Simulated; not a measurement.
# K5Ga2F12, a composed functional: a self-consistent calculation at fixed positions

Program: an electronic-structure code (development build), plane waves with its own PAW datasets. The cell is a crystal's, with a point defect. It was generated, and needn't be a real material.

## Input

Lengths are in Å, energies in eV and positions fractional. Keys for the starting density, mixing and convergence are left out.

```yaml
crystal:
  lattice:
    - [-4.011375, 8.66562, 4.594885]
    - [4.091948, 0.154061, 4.367336]
    - [4.354951, 4.559069, -0.108942]
  atoms:
    - { symbol: K, position: [0.619603, 0.862489, 0.250531] }
    - { symbol: K, position: [0.375574, 0.131124, 0.740342] }
    - { symbol: K, position: [0.868293, 0.615788, 0.774952] }
    - { symbol: K, position: [0.007081, 0.006815, 0.991278] }
    - { symbol: K, position: [0.502076, 0.505968, 0.000573] }
    - { symbol: Ga, position: [0.250164, 0.737944, 0.511683] }
    - { symbol: Ga, position: [0.754095, 0.253598, 0.49175] }
    - { symbol: F, position: [0.35603, 0.646021, 0.285639] }
    - { symbol: F, position: [0.853753, 0.146559, 0.295048] }
    - { symbol: F, position: [0.142428, 0.839946, 0.295478] }
    - { symbol: F, position: [0.648175, 0.352261, 0.294585] }
    - { symbol: F, position: [0.145959, 0.867864, 0.698854] }
    - { symbol: F, position: [0.646457, 0.357001, 0.706645] }
    - { symbol: F, position: [0.359743, 0.652344, 0.701923] }
    - { symbol: F, position: [0.857639, 0.145695, 0.713101] }
    - { symbol: F, position: [0.142414, 0.427647, 0.712961] }
    - { symbol: F, position: [0.649563, 0.920031, 0.720221] }
    - { symbol: F, position: [0.35597, 0.065061, 0.278453] }
    - { symbol: F, position: [0.858989, 0.557016, 0.290503] }
kpoints:
  mp_grid: { grid: [2, 4, 4], shift: [0.0, 0.5, 0.0] }
magnetization:
  spin_polarized: false
scf:
  occupations: { method: fermi_dirac }
  lower_state_search: "off"
hamiltonian:
  pseudopotentials: { kind: paw }
  xc: { exchange: { rpbe: 0.87, b88: 0.13 }, correlation: pbe }
basis:
  ecutwfc: 420
```

## Result

- Free energy: -25027.4648 eV per cell, -1317.2350 eV per atom (its zero depends on the PAW datasets)
- Energy extrapolated to zero smearing: -25027.2923 eV per cell
- Valence electrons: 155
- k-points at the start of the run: 16
- Spin: not polarised

Electrons near each atom are the smooth valence density's integral over a sphere (radii in Å: K 1.40, Ga 1.40, F 0.96). The spheres may overlap, only waves up to 11 Å⁻¹ are summed, and the values aren't ionic charges.

| Atom | Electrons |
|---|---|
| K 1 | 7.79 |
| K 2 | 7.79 |
| K 3 | 7.79 |
| K 4 | 7.92 |
| K 5 | 7.93 |
| Ga 6 | 14.01 |
| Ga 7 | 14.41 |
| F 8 | 6.75 |
| F 9 | 6.81 |
| F 10 | 6.66 |
| F 11 | 6.77 |
| F 12 | 6.75 |
| F 13 | 6.77 |
| F 14 | 6.75 |
| F 15 | 6.71 |
| F 16 | 6.71 |
| F 17 | 6.72 |
| F 18 | 6.69 |
| F 19 | 6.73 |

Long-wave Fourier components of the smooth valence density, as its integral over the cell times exp(-iG·r), in electrons:

| h k l | d, Å | Re | Im |
|---|---|---|---|
| 1 0 0 | 9.990 | -5.53 | 6.01 |
| 1 0 1 | 5.420 | 5.60 | 6.30 |
| 0 0 1 | 5.238 | -26.9 | 7.43 |
| 0 1 0 | 5.237 | 2.82 | 4.85 |
| 0 1 1 | 5.134 | 4.90 | -2.89 |
| 1 1 1 | 5.064 | -27.9 | -7.66 |
| 2 0 0 | 4.995 | -26.7 | 6.97 |
| 1 -1 0 | 4.822 | -26.4 | -5.29 |
| 1 1 0 | 4.474 | 42.8 | -3.32 |
| 2 0 1 | 4.399 | 43.0 | -1.04 |
| 1 -1 -1 | 4.191 | 42.6 | -3.18 |
| 1 0 -1 | 4.120 | -4.92 | -3.93 |
| 2 1 1 | 4.079 | -3.34 | -6.30 |
| 2 -1 0 | 3.790 | -4.66 | -4.78 |

This state isn't known to be the ground state.
